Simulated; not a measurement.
# V4Zr2, PBE: a self-consistent calculation at fixed positions

Program: an electronic-structure code (development build), plane waves with its own PAW datasets. The cell matches entry 1539828 of the Crystallography Open Database, at 1.018 times its volume per atom.

## Input

Lengths are in Å, energies in eV and positions fractional. Keys for the starting density, mixing and convergence are left out.

```yaml
crystal:
  lattice:
    - [0.0, 3.741046, 3.741046]
    - [3.741046, 0.0, 3.741046]
    - [3.741046, 3.741046, 0.0]
  atoms:
    - { symbol: V, position: [0.625, 0.625, 0.625] }
    - { symbol: V, position: [0.125, 0.625, 0.625] }
    - { symbol: V, position: [0.625, 0.625, 0.125] }
    - { symbol: V, position: [0.625, 0.125, 0.625] }
    - { symbol: Zr, position: [0.0, 0.0, 0.0] }
    - { symbol: Zr, position: [0.25, 0.25, 0.25] }
kpoints:
  mp_grid: { grid: [4, 4, 4], shift: [0.0, 0.0, 0.0] }
magnetization:
  spin_polarized: false
scf:
  occupations: { method: fermi_dirac }
  lower_state_search: "off"
hamiltonian:
  pseudopotentials: { kind: paw }
  xc: pbe
basis:
  ecutwfc: 420
```

## Result

- Free energy: -20017.1597 eV per cell, -3336.1933 eV per atom (its zero depends on the PAW datasets)
- Energy extrapolated to zero smearing: -20016.9405 eV per cell
- Valence electrons: 76
- k-points at the start of the run: 8
- Spin: not polarised

Electrons near each atom are the smooth valence density's integral over a sphere (radii in Å: V 1.40, Zr 1.40). The spheres may overlap, only waves up to 11 Å⁻¹ are summed, and the values aren't ionic charges.

| Atom | Electrons |
|---|---|
| V 1 | 12.30 |
| V 2 | 12.30 |
| V 3 | 12.30 |
| V 4 | 12.30 |
| Zr 5 | 10.02 |
| Zr 6 | 10.02 |

Long-wave Fourier components of the smooth valence density, as its integral over the cell times exp(-iG·r), in electrons:

| h k l | d, Å | Re | Im |
|---|---|---|---|
| 0 0 1 | 4.320 | -6.29 | 6.29 |
| 0 1 0 | 4.320 | -6.29 | 6.29 |
| 1 0 0 | 4.320 | -6.29 | 6.29 |
| 1 1 1 | 4.320 | -6.29 | -6.29 |
| 0 1 -1 | 2.645 | 10.1 | 0.00 |
| 1 0 -1 | 2.645 | 10.1 | 0.00 |
| 1 1 2 | 2.645 | 10.1 | 0.00 |
| 1 2 1 | 2.645 | 10.1 | 0.00 |
| 1 -1 0 | 2.645 | 10.1 | 0.00 |
| 2 1 1 | 2.645 | 10.1 | 0.00 |
| 0 1 2 | 2.256 | 13.1 | 13.1 |
| 0 2 1 | 2.256 | 13.1 | 13.1 |
| 1 0 2 | 2.256 | 13.1 | 13.1 |
| 1 1 -1 | 2.256 | 13.1 | -13.1 |

This state isn't known to be the ground state.
